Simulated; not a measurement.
# Cd4As6I2, PBE: a self-consistent calculation at fixed positions

Program: an electronic-structure code (development build), plane waves with its own PAW datasets. The cell is a known structure type with other elements put in, then strained and with its atoms displaced. It was generated, and needn't be a real material.

## Input

Lengths are in Å, energies in eV and positions fractional. Keys for the starting density, mixing and convergence are left out.

```yaml
crystal:
  lattice:
    - [4.24718, 4.726888, 0.003502]
    - [4.155669, -4.64629, 0.023194]
    - [1.561856, 0.031616, -7.885369]
  atoms:
    - { symbol: Cd, position: [0.195003, 0.863157, 0.98449] }
    - { symbol: Cd, position: [0.828802, 0.1934, 0.505917] }
    - { symbol: Cd, position: [0.637349, 0.346099, 0.926264] }
    - { symbol: Cd, position: [0.331386, 0.646497, 0.402833] }
    - { symbol: As, position: [0.180709, 0.102628, 0.690003] }
    - { symbol: As, position: [0.036927, 0.20676, 0.167789] }
    - { symbol: As, position: [0.022148, 0.426103, 0.999675] }
    - { symbol: As, position: [0.438298, 0.046599, 0.493668] }
    - { symbol: As, position: [0.381915, 0.347905, 0.2477] }
    - { symbol: As, position: [0.289079, 0.417343, 0.761767] }
    - { symbol: I, position: [0.577778, 0.882577, 0.965207] }
    - { symbol: I, position: [0.858927, 0.60945, 0.483209] }
kpoints:
  mp_grid: { grid: [3, 3, 3], shift: [0.0, 0.0, 0.0] }
magnetization:
  spin_polarized: false
scf:
  occupations: { method: fermi_dirac }
  lower_state_search: "off"
hamiltonian:
  pseudopotentials: { kind: paw }
  xc: pbe
basis:
  ecutwfc: 420
```

## Result

- Free energy: -77176.1155 eV per cell, -6431.3430 eV per atom (its zero depends on the PAW datasets)
- Energy extrapolated to zero smearing: -77176.1139 eV per cell
- Valence electrons: 204
- k-points at the start of the run: 14
- Spin: not polarised

Electrons near each atom are the smooth valence density's integral over a sphere (radii in Å: Cd 1.40, As 1.40, I 1.40). The spheres may overlap, only waves up to 11 Å⁻¹ are summed, and the values aren't ionic charges.

| Atom | Electrons |
|---|---|
| Cd 1 | 18.90 |
| Cd 2 | 18.80 |
| Cd 3 | 18.73 |
| Cd 4 | 18.79 |
| As 5 | 14.50 |
| As 6 | 15.13 |
| As 7 | 15.23 |
| As 8 | 14.23 |
| As 9 | 14.13 |
| As 10 | 14.32 |
| I 11 | 15.25 |
| I 12 | 15.17 |

Long-wave Fourier components of the smooth valence density, as its integral over the cell times exp(-iG·r), in electrons:

| h k l | d, Å | Re | Im |
|---|---|---|---|
| 0 0 1 | 7.890 | 4.04 | 2.18 |
| 1 0 0 | 6.248 | -3.07 | -29.1 |
| 0 1 0 | 6.136 | -7.82 | -32.9 |
| 1 0 1 | 5.293 | 0.29 | -8.71 |
| 0 1 1 | 5.208 | 3.50 | 8.19 |
| 1 -1 0 | 4.686 | -16.6 | 7.00 |
| 1 0 -1 | 4.580 | 3.99 | -4.64 |
| 0 1 -1 | 4.546 | -5.47 | -8.62 |
| 1 1 0 | 4.123 | 7.72 | -14.8 |
| 1 -1 1 | 4.037 | 14.2 | -3.95 |
| 1 -1 -1 | 4.021 | -15.7 | -6.80 |
| 1 1 1 | 3.980 | 4.36 | -12.6 |
| 0 0 2 | 3.945 | 54.3 | 21.1 |
| 1 0 2 | 3.583 | -0.46 | 6.06 |

This state isn't known to be the ground state.
